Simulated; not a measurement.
# O4BrSTl2, a composed functional: a self-consistent calculation at fixed positions

Program: an electronic-structure code (development build), plane waves with its own PAW datasets. The cell is a known structure type with other elements put in, then strained and with its atoms displaced. It was generated, and needn't be a real material.

## Input

Lengths are in Å, energies in eV and positions fractional. Keys for the starting density, mixing and convergence are left out.

```yaml
crystal:
  lattice:
    - [3.825885, 0.003586, 0.019628]
    - [0.003586, 3.804232, -0.010946]
    - [0.046211, -0.025769, 8.958257]
  atoms:
    - { symbol: O, position: [0.498753, 0.970215, 0.850188] }
    - { symbol: O, position: [0.005772, 0.504358, 0.848091] }
    - { symbol: O, position: [0.444964, 0.998601, 0.154858] }
    - { symbol: O, position: [0.997181, 0.481755, 0.16641] }
    - { symbol: Br, position: [0.967342, 0.961979, 0.51169] }
    - { symbol: S, position: [0.000621, 0.002612, 0.009487] }
    - { symbol: Tl, position: [0.50566, 0.468359, 0.734562] }
    - { symbol: Tl, position: [0.485908, 0.492414, 0.269834] }
kpoints:
  mp_grid: { grid: [5, 5, 2], shift: [0.5, 0.0, 0.5] }
magnetization:
  spin_polarized: false
scf:
  occupations: { method: cold, width: 0.0427 }
  lower_state_search: "off"
hamiltonian:
  pseudopotentials: { kind: paw }
  xc: { exchange: { rpw86: 0.52, slater: 0.48 }, correlation: lyp }
basis:
  ecutwfc: 420
```

## Result

- Free energy: -28427.9281 eV per cell, -3553.4910 eV per atom (its zero depends on the PAW datasets)
- Energy extrapolated to zero smearing: -28427.9281 eV per cell
- Valence electrons: 63
- k-points at the start of the run: 25
- Spin: not polarised

Electrons near each atom are the smooth valence density's integral over a sphere (radii in Å: O 0.95, Br 1.40, S 1.32, Tl 1.40). The spheres may overlap, only waves up to 11 Å⁻¹ are summed, and the values aren't ionic charges.

| Atom | Electrons |
|---|---|
| O 1 | 5.51 |
| O 2 | 5.50 |
| O 3 | 5.53 |
| O 4 | 5.53 |
| Br 5 | 5.96 |
| S 6 | 4.63 |
| Tl 7 | 11.36 |
| Tl 8 | 11.40 |

Long-wave Fourier components of the smooth valence density, as its integral over the cell times exp(-iG·r), in electrons:

| h k l | d, Å | Re | Im |
|---|---|---|---|
| 0 0 1 | 8.958 | 9.37 | -0.19 |
| 0 0 2 | 4.479 | -17.8 | -0.09 |
| 1 0 0 | 3.826 | -9.33 | -1.42 |
| 0 1 0 | 3.804 | -9.52 | -0.61 |
| 1 0 1 | 3.531 | -1.13 | -2.04 |
| 0 1 -1 | 3.509 | 1.67 | -0.61 |
| 1 0 -1 | 3.505 | 3.12 | -1.31 |
| 0 1 1 | 3.494 | 1.38 | -0.08 |
| 0 0 3 | 2.986 | -13.1 | 1.62 |
| 1 0 2 | 2.924 | 16.3 | 0.47 |
| 0 1 -2 | 2.908 | 19.6 | 3.49 |
| 1 0 -2 | 2.894 | 17.6 | 2.45 |
| 0 1 2 | 2.891 | 16.8 | 0.79 |
| 1 1 0 | 2.700 | -0.05 | 0.26 |

This state isn't known to be the ground state.
